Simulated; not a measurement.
# Bi4O4Cl4, a composed functional: a self-consistent calculation at fixed positions

Program: an electronic-structure code (development build), plane waves with its own PAW datasets. The cell is disordered. It was generated, and needn't be a real material.

## Input

Lengths are in Å, energies in eV and positions fractional. Keys for the starting density, mixing and convergence are left out.

```yaml
crystal:
  lattice:
    - [6.238241, -0.002827, 0.711871]
    - [0.464821, 7.35676, 0.681472]
    - [1.51627, 0.03951, 5.649099]
  atoms:
    - { symbol: Bi, position: [0.435078, 0.201662, 0.341787] }
    - { symbol: Bi, position: [0.884322, 0.299764, 0.473596] }
    - { symbol: Bi, position: [0.422734, 0.571592, 0.616388] }
    - { symbol: Bi, position: [0.827198, 0.966341, 0.9365] }
    - { symbol: O, position: [0.681924, 0.857961, 0.569141] }
    - { symbol: O, position: [0.849804, 0.661693, 0.29237] }
    - { symbol: O, position: [0.37185, 0.908708, 0.132424] }
    - { symbol: O, position: [0.417496, 0.027985, 0.778208] }
    - { symbol: Cl, position: [0.72385, 0.581795, 0.911151] }
    - { symbol: Cl, position: [0.072344, 0.794612, 0.480887] }
    - { symbol: Cl, position: [0.275134, 0.557228, 0.16152] }
    - { symbol: Cl, position: [0.132195, 0.263966, 0.905744] }
kpoints:
  mp_grid: { grid: [3, 3, 4], shift: [0.0, 0.5, 0.5] }
magnetization:
  spin_polarized: false
scf:
  occupations: { method: gaussian, width: 0.0241 }
  lower_state_search: "off"
hamiltonian:
  pseudopotentials: { kind: paw }
  xc: { exchange: r2scan, correlation: pbe }
total_charge: 1
basis:
  ecutwfc: 500
```

## Result

- Free energy: -56237.3713 eV per cell, -4686.4476 eV per atom (its zero depends on the PAW datasets)
- Energy extrapolated to zero smearing: -56237.3701 eV per cell
- Valence electrons: 111
- k-points at the start of the run: 18
- Spin: not polarised

Electrons near each atom are the smooth valence density's integral over a sphere (radii in Å: Bi 1.40, O 0.95, Cl 1.28). The spheres may overlap, only waves up to 11 Å⁻¹ are summed, and the values aren't ionic charges.

| Atom | Electrons |
|---|---|
| Bi 1 | 12.50 |
| Bi 2 | 12.47 |
| Bi 3 | 12.36 |
| Bi 4 | 12.33 |
| O 5 | 5.29 |
| O 6 | 5.32 |
| O 7 | 5.28 |
| O 8 | 5.26 |
| Cl 9 | 6.13 |
| Cl 10 | 6.06 |
| Cl 11 | 6.17 |
| Cl 12 | 6.16 |

Long-wave Fourier components of the smooth valence density, as its integral over the cell times exp(-iG·r), in electrons:

| h k l | d, Å | Re | Im |
|---|---|---|---|
| 0 1 0 | 7.352 | 1.80 | 0.07 |
| 1 0 0 | 5.837 | -7.63 | 4.31 |
| 0 0 1 | 5.418 | -10.8 | -0.46 |
| 1 0 1 | 4.968 | -1.93 | -1.26 |
| 1 1 0 | 4.649 | -5.42 | 4.00 |
| 0 1 1 | 4.567 | 6.74 | 7.89 |
| 1 -1 0 | 4.498 | 5.04 | 6.45 |
| 1 1 1 | 4.351 | -0.95 | 7.45 |
| 0 1 -1 | 4.182 | 15.9 | 2.20 |
| 1 -1 1 | 3.916 | -8.22 | 13.9 |
| 0 2 0 | 3.676 | -0.07 | -3.75 |
| 1 0 -1 | 3.404 | 8.01 | 0.91 |
| 0 2 1 | 3.181 | 18.2 | 14.1 |
| 1 2 0 | 3.159 | -18.9 | 12.2 |

This state isn't known to be the ground state.
